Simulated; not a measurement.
# Ge4Cl8, r2SCAN: a self-consistent calculation at fixed positions

Program: an electronic-structure code (development build), plane waves with its own PAW datasets. The cell is a crystal's, with a point defect. It was generated, and needn't be a real material.

## Input

Lengths are in Å, energies in eV and positions fractional. Keys for the starting density, mixing and convergence are left out.

```yaml
crystal:
  lattice:
    - [5.860763, 0.047153, -0.082238]
    - [0.051947, 6.299625, 0.06373]
    - [-0.145998, 0.102699, 10.264356]
  atoms:
    - { symbol: Ge, position: [0.229733, 0.007204, 0.126581] }
    - { symbol: Ge, position: [0.265079, 0.994268, 0.633446] }
    - { symbol: Ge, position: [0.734037, 0.492732, 0.87137] }
    - { symbol: Cl, position: [0.763032, 0.510888, 0.368173] }
    - { symbol: Ge, position: [0.975579, 0.077092, 0.980201] }
    - { symbol: Cl, position: [0.531099, 0.913754, 0.481546] }
    - { symbol: Cl, position: [0.470356, 0.415891, 0.019839] }
    - { symbol: Cl, position: [0.026827, 0.58481, 0.513625] }
    - { symbol: Cl, position: [0.076574, 0.247081, 0.277811] }
    - { symbol: Cl, position: [0.431172, 0.752101, 0.779266] }
    - { symbol: Cl, position: [0.56437, 0.257913, 0.719119] }
    - { symbol: Cl, position: [0.937533, 0.748406, 0.223353] }
kpoints:
  mp_grid: { grid: [3, 3, 2], shift: [0.0, 0.5, 0.5] }
magnetization:
  spin_polarized: false
scf:
  occupations: { method: methfessel_paxton, width: 0.1976 }
  lower_state_search: "off"
hamiltonian:
  pseudopotentials: { kind: paw }
  xc: r2scan
basis:
  ecutwfc: 500
```

## Result

- Free energy: -25880.4946 eV per cell, -2156.7079 eV per atom (its zero depends on the PAW datasets)
- Energy extrapolated to zero smearing: -25880.4916 eV per cell
- Valence electrons: 112
- k-points at the start of the run: 9
- Spin: not polarised

Electrons near each atom are the smooth valence density's integral over a sphere (radii in Å: Ge 1.40, Cl 1.28). The spheres may overlap, only waves up to 11 Å⁻¹ are summed, and the values aren't ionic charges.

| Atom | Electrons |
|---|---|
| Ge 1 | 12.97 |
| Ge 2 | 12.60 |
| Ge 3 | 12.63 |
| Cl 4 | 6.11 |
| Ge 5 | 12.73 |
| Cl 6 | 6.18 |
| Cl 7 | 6.22 |
| Cl 8 | 6.08 |
| Cl 9 | 6.15 |
| Cl 10 | 6.26 |
| Cl 11 | 6.23 |
| Cl 12 | 6.13 |

Long-wave Fourier components of the smooth valence density, as the integral over the cell of the density times exp(-iG·r), in electrons:

| h k l | d, Å | Re | Im |
|---|---|---|---|
| 0 0 1 | 10.260 | 11.7 | 5.63 |
| 0 1 0 | 6.298 | 12.4 | -3.04 |
| 1 0 0 | 5.858 | 5.77 | -6.13 |
| 0 1 1 | 5.417 | 2.08 | -15.0 |
| 0 1 -1 | 5.319 | 1.13 | -7.64 |
| 1 0 -1 | 5.151 | 11.9 | 24.3 |
| 0 0 2 | 5.130 | 4.42 | -4.66 |
| 1 0 1 | 5.026 | 2.25 | -14.9 |
| 1 1 0 | 4.326 | 7.22 | -37.1 |
| 1 -1 0 | 4.254 | 6.75 | -31.7 |
| 0 1 2 | 4.018 | 5.42 | -34.7 |
| 1 1 -1 | 3.996 | 19.1 | -16.2 |
| 1 -1 -1 | 3.979 | 19.2 | 7.67 |
| 1 1 1 | 3.976 | 29.5 | 2.59 |

This state isn't known to be the ground state.
